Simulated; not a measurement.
# SnC4O4, r2SCAN: a self-consistent calculation at fixed positions

Program: an electronic-structure code (development build), plane waves with its own PAW datasets. The system is an isolated atom, molecule or cluster in a periodic box.

## Input

Lengths are in Å, energies in eV and positions fractional. Keys for the starting density, mixing and convergence are left out.

```yaml
crystal:
  lattice:
    - [15.287657, 0.0, 0.0]
    - [0.0, 15.287657, 0.0]
    - [0.0, 0.0, 15.287657]
  atoms:
    - { symbol: Sn, position: [0.5, 0.5, 0.5] }
    - { symbol: C, position: [0.582770544, 0.582770544, 0.582770544] }
    - { symbol: O, position: [0.62620119, 0.62620119, 0.62620119] }
    - { symbol: C, position: [0.582770544, 0.417229456, 0.417229456] }
    - { symbol: O, position: [0.62620119, 0.37379881, 0.37379881] }
    - { symbol: C, position: [0.417229456, 0.582770544, 0.417229456] }
    - { symbol: O, position: [0.37379881, 0.62620119, 0.37379881] }
    - { symbol: C, position: [0.417229456, 0.417229456, 0.582770544] }
    - { symbol: O, position: [0.37379881, 0.37379881, 0.62620119] }
kpoints:
  mp_grid: { grid: [1, 1, 1], shift: [0.0, 0.0, 0.0] }
magnetization:
  spin_polarized: false
scf:
  occupations: { method: cold, width: 0.0513 }
  lower_state_search: "off"
hamiltonian:
  pseudopotentials: { kind: paw }
  xc: r2scan
basis:
  ecutwfc: 500
```

## Result

- Free energy: -9303.9980 eV per cell, -1033.7776 eV per atom (its zero depends on the PAW datasets)
- Energy extrapolated to zero smearing: -9303.9853 eV per cell
- Valence electrons: 54
- k-points at the start of the run: 1
- Spin: not polarised

Electrons near each atom are the smooth valence density's integral over a sphere (radii in Å: Sn 1.40, C 1.06, O 0.95). The spheres may overlap, only waves up to 11 Å⁻¹ are summed, and the values aren't ionic charges.

| Atom | Electrons |
|---|---|
| Sn 1 | 12.26 |
| C 2 | 4.78 |
| O 3 | 5.98 |
| C 4 | 4.78 |
| O 5 | 5.98 |
| C 6 | 4.78 |
| O 7 | 5.98 |
| C 8 | 4.78 |
| O 9 | 5.98 |

Long-wave Fourier components of the smooth valence density, as its integral over the cell times exp(-iG·r), in electrons:

| h k l | d, Å | Re | Im |
|---|---|---|---|
| 0 0 1 | 15.288 | -43.7 | 0.00 |
| 0 1 0 | 15.288 | -43.7 | 0.00 |
| 1 0 0 | 15.288 | -43.7 | 0.00 |
| 0 1 1 | 10.810 | 36.1 | 0.00 |
| 0 1 -1 | 10.810 | 36.1 | 0.00 |
| 1 0 1 | 10.810 | 36.1 | 0.00 |
| 1 0 -1 | 10.810 | 36.1 | 0.00 |
| 1 1 0 | 10.810 | 36.1 | 0.00 |
| 1 -1 0 | 10.810 | 36.1 | 0.00 |
| 1 1 1 | 8.826 | -30.5 | -10.3 |
| 1 1 -1 | 8.826 | -30.5 | 10.3 |
| 1 -1 1 | 8.826 | -30.5 | 10.3 |
| 1 -1 -1 | 8.826 | -30.5 | -10.3 |
| 0 0 2 | 7.644 | 19.3 | 0.00 |

This state isn't known to be the ground state.
